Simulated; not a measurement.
# Er2P2O8, r2SCAN +U: a self-consistent calculation at fixed positions

Program: an electronic-structure code (development build), plane waves with its own PAW datasets. The cell matches entry 9001658 of the Crystallography Open Database, at 1.040 times its volume per atom.

## Input

Lengths are in Å, energies in eV and positions fractional. Keys for the starting density, mixing and convergence are left out.

```yaml
crystal:
  lattice:
    - [-3.470355, 3.470355, 3.037751]
    - [3.470355, -3.470355, 3.037751]
    - [3.470355, 3.470355, -3.037751]
  atoms:
    - { symbol: Er, position: [0.875, 0.125, 0.75] }
    - { symbol: Er, position: [0.125, 0.875, 0.25] }
    - { symbol: P, position: [0.625, 0.375, 0.25] }
    - { symbol: P, position: [0.375, 0.625, 0.75] }
    - { symbol: O, position: [0.2903, 0.216, 0.0743] }
    - { symbol: O, position: [0.216, 0.6417, 0.9257] }
    - { symbol: O, position: [0.6417, 0.216, 0.4257] }
    - { symbol: O, position: [0.216, 0.2903, 0.5743] }
    - { symbol: O, position: [0.7097, 0.784, 0.9257] }
    - { symbol: O, position: [0.784, 0.7097, 0.4257] }
    - { symbol: O, position: [0.3583, 0.784, 0.5743] }
    - { symbol: O, position: [0.784, 0.3583, 0.0743] }
kpoints:
  mp_grid: { grid: [4, 4, 4], shift: [0.5, 0.5, 0.5] }
magnetization:
  spin_polarized: false
scf:
  occupations: { method: fermi_dirac }
hamiltonian:
  pseudopotentials: { kind: paw }
  xc: r2scan
  hubbard:
    projectors: all-electron-ortho-atomic
    sites: [{ species: Er, l: f, u_eff: 6.71 }]
basis:
  ecutwfc: 500
```

## Result

- Free energy: -30271.9527 eV per cell, -2522.6627 eV per atom (its zero depends on the PAW datasets)
- Energy extrapolated to zero smearing: -30271.8175 eV per cell
- Valence electrons: 102
- k-points at the start of the run: 32 (the crystal's symmetry wasn't imposed)
- Spin: not polarised

Electrons near each atom are the smooth valence density's integral over a sphere (radii in Å: Er 1.40, P 1.39, O 0.95). The spheres may overlap, only waves up to 11 Å⁻¹ are summed, and the values aren't ionic charges.

| Atom | Electrons |
|---|---|
| Er 1 | 19.85 |
| Er 2 | 19.85 |
| P 3 | 9.42 |
| P 4 | 9.42 |
| O 5 | 5.92 |
| O 6 | 5.93 |
| O 7 | 5.92 |
| O 8 | 5.93 |
| O 9 | 5.92 |
| O 10 | 5.93 |
| O 11 | 5.92 |
| O 12 | 5.93 |

Eigenvalues of the Hubbard occupation matrices (for one spin):

- Er 1 4f: 0.01 0.58 1.00 1.00 1.00 1.00 1.00
- Er 2 4f: 0.01 0.58 1.00 1.00 1.00 1.00 1.00

Long-wave Fourier components of the smooth valence density, as its integral over the cell times exp(-iG·r), in electrons:

| h k l | d, Å | Re | Im |
|---|---|---|---|
| 0 1 0 | 4.572 | 16.0 | 0.00 |
| 0 1 -1 | 4.572 | -16.0 | 0.00 |
| 1 0 0 | 4.572 | 16.0 | 0.00 |
| 1 0 -1 | 4.572 | 16.0 | 0.00 |
| 1 -1 1 | 3.470 | -43.1 | 0.00 |
| 1 -1 -1 | 3.470 | 43.1 | 0.00 |
| 1 1 -1 | 3.038 | 0.02 | 0.00 |
| 1 0 -2 | 2.764 | -7.93 | 0.00 |
| 1 -2 0 | 2.764 | -7.92 | 0.00 |
| 1 -2 1 | 2.764 | -7.89 | 0.00 |
| 2 -1 -1 | 2.764 | 7.92 | 0.00 |
| 0 1 1 | 2.764 | 7.93 | 0.00 |
| 0 1 -2 | 2.764 | -7.91 | 0.00 |
| 1 0 1 | 2.764 | -7.91 | 0.00 |

This state isn't known to be the ground state.
